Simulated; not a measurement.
# S2PtRb2, PBE: a self-consistent calculation at fixed positions

Program: an electronic-structure code (development build), plane waves with its own PAW datasets. The cell matches entry 1534324 of the Crystallography Open Database, at 1.027 times its volume per atom.

## Input

Lengths are in Å, energies in eV and positions fractional. Keys for the starting density, mixing and convergence are left out.

```yaml
crystal:
  lattice:
    - [0.0, 0.0, 3.672035]
    - [4.978432, -3.697255, 1.836018]
    - [4.978432, 3.697255, -1.836018]
  atoms:
    - { symbol: S, position: [0.705, 0.795, 0.205] }
    - { symbol: S, position: [0.295, 0.205, 0.795] }
    - { symbol: Pt, position: [0.0, 0.0, 0.0] }
    - { symbol: Rb, position: [0.5, 0.685, 0.685] }
    - { symbol: Rb, position: [0.5, 0.315, 0.315] }
kpoints:
  mp_grid: { grid: [6, 3, 3], shift: [0.0, 0.5, 0.5] }
magnetization:
  spin_polarized: false
scf:
  occupations: { method: methfessel_paxton, width: 0.1356 }
  lower_state_search: "off"
hamiltonian:
  pseudopotentials: { kind: paw }
  xc: pbe
basis:
  ecutwfc: 420
```

## Result

- Free energy: -20866.4245 eV per cell, -4173.2849 eV per atom (its zero depends on the PAW datasets)
- Energy extrapolated to zero smearing: -20866.4245 eV per cell
- Valence electrons: 48
- k-points at the start of the run: 20
- Spin: not polarised

Electrons near each atom are the smooth valence density's integral over a sphere (radii in Å: S 1.32, Pt 1.40, Rb 1.40). The spheres may overlap, only waves up to 11 Å⁻¹ are summed, and the values aren't ionic charges.

| Atom | Electrons |
|---|---|
| S 1 | 5.42 |
| S 2 | 5.42 |
| Pt 3 | 17.12 |
| Rb 4 | 7.47 |
| Rb 5 | 7.47 |

Long-wave Fourier components of the smooth valence density, as its integral over the cell times exp(-iG·r), in electrons:

| h k l | d, Å | Re | Im |
|---|---|---|---|
| 0 1 0 | 5.936 | 12.8 | 0.00 |
| 0 0 1 | 5.936 | 12.8 | 0.00 |
| 0 1 1 | 4.978 | 15.0 | 0.00 |
| 0 1 -1 | 3.697 | 17.1 | 0.00 |
| 1 0 -1 | 3.445 | 9.44 | 0.00 |
| 1 1 0 | 3.445 | 9.44 | 0.00 |
| 1 1 -1 | 3.289 | 0.86 | 0.00 |
| 1 0 0 | 3.289 | 0.86 | 0.00 |
| 0 2 1 | 3.028 | 20.1 | 0.00 |
| 0 1 2 | 3.028 | 20.1 | 0.00 |
| 0 2 0 | 2.968 | 0.70 | 0.00 |
| 0 0 2 | 2.968 | 0.70 | 0.00 |
| 1 1 1 | 2.744 | 13.8 | 0.00 |
| 1 2 0 | 2.744 | 13.8 | 0.00 |

This state isn't known to be the ground state.
